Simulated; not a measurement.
# Co2N2, PBE +U: a self-consistent calculation at fixed positions

Program: an electronic-structure code (development build), plane waves with its own PAW datasets. The cell is a known structure type with other elements put in, at an estimated volume. It was generated, and needn't be a real material.

## Input

Lengths are in Å, energies in eV and positions fractional. Keys for the starting density, mixing and convergence are left out.

```yaml
crystal:
  lattice:
    - [4.10737068, 2.05368534, 2.05368534]
    - [2.05368534, 4.10737068, 2.05368534]
    - [2.05368534, 2.05368534, 4.10737068]
  atoms:
    - { symbol: Co, position: [0.0, 0.0, 0.0], spin: 4.0 }
    - { symbol: Co, position: [0.5, 0.5, 0.5], spin: -4.0 }
    - { symbol: "N", position: [0.25, 0.25, 0.25] }
    - { symbol: "N", position: [0.75, 0.75, 0.75] }
kpoints:
  mp_grid: { grid: [7, 7, 7], shift: [0.0, 0.0, 0.0] }
magnetization:
  spin_polarized: true
scf:
  occupations: { method: fermi_dirac, width: 0.0131 }
hamiltonian:
  pseudopotentials: { kind: paw }
  xc: pbe
  hubbard:
    projectors: all-electron-ortho-atomic
    sites: [{ species: Co, l: d, u_eff: 6.21 }]
basis:
  ecutwfc: 420
```

## Result

- Free energy: -11012.2577 eV per cell, -2753.0644 eV per atom (its zero depends on the PAW datasets)
- Energy extrapolated to zero smearing: -11012.2571 eV per cell
- Valence electrons: 44
- k-points at the start of the run: 172 (the crystal's symmetry wasn't imposed)
- Spin: collinear
- Total spin moment of the cell: about -4.0 μB

Electrons near each atom are the smooth valence density's integral over a sphere (radii in Å: Co 1.39, N 1.02). The spheres may overlap, only waves up to 11 Å⁻¹ are summed, and the values aren't ionic charges. The spin moments are the program's own, from other spheres that don't overlap.

| Atom | Electrons | Spin moment, μB |
|---|---|---|
| Co 1 | 17.09 | -2.24 |
| Co 2 | 17.09 | -2.23 |
| N 3 | 4.96 | 0.34 |
| N 4 | 4.96 | 0.34 |

Long-wave Fourier components of the smooth valence density, as its integral over the cell times exp(-iG·r), in electrons:

| h k l | d, Å | Re | Im |
|---|---|---|---|
| 0 0 1 | 2.477 | -0.06 | 0.00 |
| 0 1 0 | 2.477 | -0.05 | 0.00 |
| 1 0 0 | 2.477 | -0.05 | 0.00 |
| 0 1 1 | 2.371 | 16.4 | 0.00 |
| 1 0 1 | 2.371 | 16.4 | 0.00 |
| 1 1 0 | 2.371 | 16.4 | 0.00 |
| 2 2 2 | 2.371 | 16.4 | 0.00 |
| 2 1 1 | 2.054 | 23.8 | 0.00 |
| 1 1 2 | 2.054 | 23.8 | 0.00 |
| 1 2 1 | 2.054 | 23.8 | 0.00 |
| 2 1 2 | 1.885 | 0.11 | 0.00 |
| 1 2 2 | 1.885 | 0.11 | 0.00 |
| 2 2 3 | 1.581 | 0.14 | 0.00 |
| 3 3 3 | 1.581 | 0.07 | 0.00 |

This state isn't known to be the ground state.
